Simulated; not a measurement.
# Zr2Sn4S8, PBE: a self-consistent calculation at fixed positions

Program: an electronic-structure code (development build), plane waves with its own PAW datasets. The cell is a known structure type with other elements put in, then strained and with its atoms displaced. It was generated, and needn't be a real material.

## Input

Lengths are in Å, energies in eV and positions fractional. Keys for the starting density, mixing and convergence are left out.

```yaml
crystal:
  lattice:
    - [-0.007475, 5.547542, 5.504882]
    - [5.467213, -0.011095, 5.508502]
    - [5.471172, 5.55512, -0.015054]
  atoms:
    - { symbol: Zr, position: [0.996005, 0.998417, 0.992389] }
    - { symbol: Zr, position: [0.243371, 0.254133, 0.245714] }
    - { symbol: Sn, position: [0.614333, 0.641949, 0.611227] }
    - { symbol: Sn, position: [0.119898, 0.628804, 0.611606] }
    - { symbol: Sn, position: [0.624935, 0.614985, 0.131463] }
    - { symbol: Sn, position: [0.634079, 0.130832, 0.62546] }
    - { symbol: S, position: [0.405178, 0.38953, 0.373488] }
    - { symbol: S, position: [0.389573, 0.886791, 0.858037] }
    - { symbol: S, position: [0.365581, 0.389983, 0.847134] }
    - { symbol: S, position: [0.847891, 0.416803, 0.873974] }
    - { symbol: S, position: [0.837976, 0.38329, 0.393268] }
    - { symbol: S, position: [0.869805, 0.835846, 0.883157] }
    - { symbol: S, position: [0.390023, 0.847273, 0.390484] }
    - { symbol: S, position: [0.839378, 0.878518, 0.406213] }
kpoints:
  mp_grid: { grid: [3, 3, 3], shift: [0.0, 0.5, 0.0] }
magnetization:
  spin_polarized: false
scf:
  occupations: { method: fermi_dirac }
  lower_state_search: "off"
hamiltonian:
  pseudopotentials: { kind: paw }
  xc: pbe
basis:
  ecutwfc: 420
```

## Result

- Free energy: -39688.1916 eV per cell, -2834.8708 eV per atom (its zero depends on the PAW datasets)
- Energy extrapolated to zero smearing: -39688.1422 eV per cell
- Valence electrons: 128
- k-points at the start of the run: 14
- Spin: not polarised

Electrons near each atom are the smooth valence density's integral over a sphere (radii in Å: Zr 1.40, Sn 1.40, S 1.32). The spheres may overlap, only waves up to 11 Å⁻¹ are summed, and the values aren't ionic charges.

| Atom | Electrons |
|---|---|
| Zr 1 | 9.87 |
| Zr 2 | 9.85 |
| Sn 3 | 12.29 |
| Sn 4 | 12.23 |
| Sn 5 | 12.33 |
| Sn 6 | 12.26 |
| S 7 | 5.43 |
| S 8 | 5.37 |
| S 9 | 5.38 |
| S 10 | 5.39 |
| S 11 | 5.45 |
| S 12 | 5.42 |
| S 13 | 5.43 |
| S 14 | 5.41 |

Long-wave Fourier components of the smooth valence density, as its integral over the cell times exp(-iG·r), in electrons:

| h k l | d, Å | Re | Im |
|---|---|---|---|
| 0 0 1 | 6.378 | -10.8 | 8.15 |
| 0 1 0 | 6.371 | -10.0 | 10.4 |
| 1 0 0 | 6.366 | -10.2 | 10.8 |
| 1 1 1 | 6.354 | -10.7 | -8.94 |
| 1 0 1 | 5.557 | 3.10 | 0.03 |
| 1 1 0 | 5.514 | 0.47 | -0.12 |
| 0 1 1 | 5.473 | -0.75 | 0.62 |
| 0 1 -1 | 3.921 | 15.0 | -3.67 |
| 2 1 1 | 3.908 | 15.4 | -0.49 |
| 1 -1 0 | 3.901 | 15.1 | 0.07 |
| 1 1 2 | 3.898 | 15.1 | 0.28 |
| 1 0 -1 | 3.889 | 15.4 | -2.12 |
| 1 2 1 | 3.880 | 15.7 | 4.18 |
| 1 0 2 | 3.347 | 19.1 | 19.5 |

This state isn't known to be the ground state.
